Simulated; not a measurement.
# S2Au4, PBE with spin-orbit coupling: a self-consistent calculation at fixed positions

Program: an electronic-structure code (development build), plane waves with its own PAW datasets. The cell matches entry 1510461 of the Crystallography Open Database, at 1.024 times its volume per atom.

## Input

Lengths are in Å, energies in eV and positions fractional. Keys for the starting density, mixing and convergence are left out.

```yaml
crystal:
  lattice:
    - [5.060835, 0.0, 0.0]
    - [0.0, 5.060835, 0.0]
    - [0.0, 0.0, 5.060835]
  atoms:
    - { symbol: S, position: [0.0, 0.0, 0.0] }
    - { symbol: S, position: [0.5, 0.5, 0.5] }
    - { symbol: Au, position: [0.25, 0.25, 0.25] }
    - { symbol: Au, position: [0.25, 0.75, 0.75] }
    - { symbol: Au, position: [0.75, 0.75, 0.25] }
    - { symbol: Au, position: [0.75, 0.25, 0.75] }
kpoints:
  mp_grid: { grid: [4, 4, 4], shift: [0.5, 0.5, 0.5] }
magnetization:
  noncollinear: true
  spin_orbit: true
scf:
  occupations: { method: fermi_dirac }
hamiltonian:
  pseudopotentials: { kind: paw_fr }
  xc: pbe
basis:
  ecutwfc: 420
```

## Result

- Free energy: -54550.9089 eV per cell, -9091.8181 eV per atom (its zero depends on the PAW datasets)
- Energy extrapolated to zero smearing: -54550.9089 eV per cell
- Valence electrons: 88
- k-points at the start of the run: 4
- Spin: spinor wavefunctions, with every site's spin moment under 0.01 μB

Electrons near each atom are the smooth valence density's integral over a sphere (radii in Å: S 1.32, Au 1.40). The spheres may overlap, only waves up to 11 Å⁻¹ are summed, and the values aren't ionic charges.

| Atom | Electrons |
|---|---|
| S 1 | 6.21 |
| S 2 | 6.21 |
| Au 3 | 18.10 |
| Au 4 | 18.10 |
| Au 5 | 18.10 |
| Au 6 | 18.10 |

Long-wave Fourier components of the smooth valence density, as its integral over the cell times exp(-iG·r), in electrons:

| h k l | d, Å | Re | Im |
|---|---|---|---|
| 0 1 1 | 3.579 | 6.49 | 0.00 |
| 0 1 -1 | 3.579 | 6.49 | 0.00 |
| 1 0 1 | 3.579 | 6.49 | 0.00 |
| 1 0 -1 | 3.579 | 6.49 | 0.00 |
| 1 1 0 | 3.579 | 6.49 | 0.00 |
| 1 -1 0 | 3.579 | 6.49 | 0.00 |
| 1 1 1 | 2.922 | 0.00 | 45.7 |
| 1 1 -1 | 2.922 | 0.00 | -45.7 |
| 1 -1 1 | 2.922 | 0.00 | -45.7 |
| 1 -1 -1 | 2.922 | 0.00 | 45.7 |
| 0 0 2 | 2.530 | -35.7 | 0.00 |
| 0 2 0 | 2.530 | -35.7 | 0.00 |
| 2 0 0 | 2.530 | -35.7 | 0.00 |
| 1 1 2 | 2.066 | 1.94 | 0.00 |

This state isn't known to be the ground state.
